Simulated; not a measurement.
# SmSi2N2, a composed functional: a self-consistent calculation at fixed positions

Program: an electronic-structure code (development build), plane waves with its own PAW datasets. The cell is a known structure type with other elements put in, then strained and with its atoms displaced. It was generated, and needn't be a real material.

## Input

Lengths are in Å, energies in eV and positions fractional. Keys for the starting density, mixing and convergence are left out.

```yaml
crystal:
  lattice:
    - [-0.047698, 4.058602, -0.075357]
    - [3.937956, -0.047698, -0.07902]
    - [2.03544, 2.091575, -4.779472]
  atoms:
    - { symbol: Sm, position: [0.03702, 0.007009, 0.954766] }
    - { symbol: Si, position: [0.40728, 0.391518, 0.25131] }
    - { symbol: Si, position: [0.689834, 0.591051, 0.784512] }
    - { symbol: "N", position: [0.745221, 0.256763, 0.485465] }
    - { symbol: "N", position: [0.287745, 0.80591, 0.434636] }
kpoints:
  mp_grid: { grid: [5, 5, 4], shift: [0.0, 0.0, 0.0] }
magnetization:
  spin_polarized: false
scf:
  occupations: { method: tetrahedron }
  lower_state_search: "off"
hamiltonian:
  pseudopotentials: { kind: paw }
  xc:
    exchange: { pbe: { weight: 1.0, kappa: 1.275, mu: 0.158 } }
    correlation: lyp
basis:
  ecutwfc: 420
```

## Result

- Free energy: -10180.8646 eV per cell, -2036.1729 eV per atom (its zero depends on the PAW datasets)
- Valence electrons: 34
- k-points at the start of the run: 51
- Spin: not polarised

Electrons near each atom are the smooth valence density's integral over a sphere (radii in Å: Sm 1.40, Si 1.40, N 1.02). The spheres may overlap, only waves up to 11 Å⁻¹ are summed, and the values aren't ionic charges.

| Atom | Electrons |
|---|---|
| Sm 1 | 13.77 |
| Si 2 | 3.49 |
| Si 3 | 3.41 |
| N 4 | 4.51 |
| N 5 | 4.58 |

Long-wave Fourier components of the smooth valence density, as its integral over the cell times exp(-iG·r), in electrons:

| h k l | d, Å | Re | Im |
|---|---|---|---|
| 0 0 1 | 4.697 | 3.90 | 1.26 |
| 1 0 1 | 3.775 | 7.59 | 1.71 |
| 0 1 1 | 3.682 | 7.74 | 2.51 |
| 1 0 0 | 3.674 | 6.93 | -1.55 |
| 0 1 0 | 3.579 | 8.58 | -0.73 |
| 1 -1 0 | 2.860 | 3.21 | -2.79 |
| 1 1 1 | 2.789 | 3.20 | -0.20 |
| 1 0 2 | 2.525 | 7.96 | 2.68 |
| 0 1 2 | 2.499 | 5.74 | 3.20 |
| 1 1 2 | 2.458 | 12.2 | 2.97 |
| 1 -1 -1 | 2.446 | 11.5 | -3.98 |
| 1 -1 1 | 2.440 | 12.3 | 2.25 |
| 1 0 -1 | 2.435 | 7.97 | -3.94 |
| 0 1 -1 | 2.404 | 5.00 | -1.39 |

This state isn't known to be the ground state.
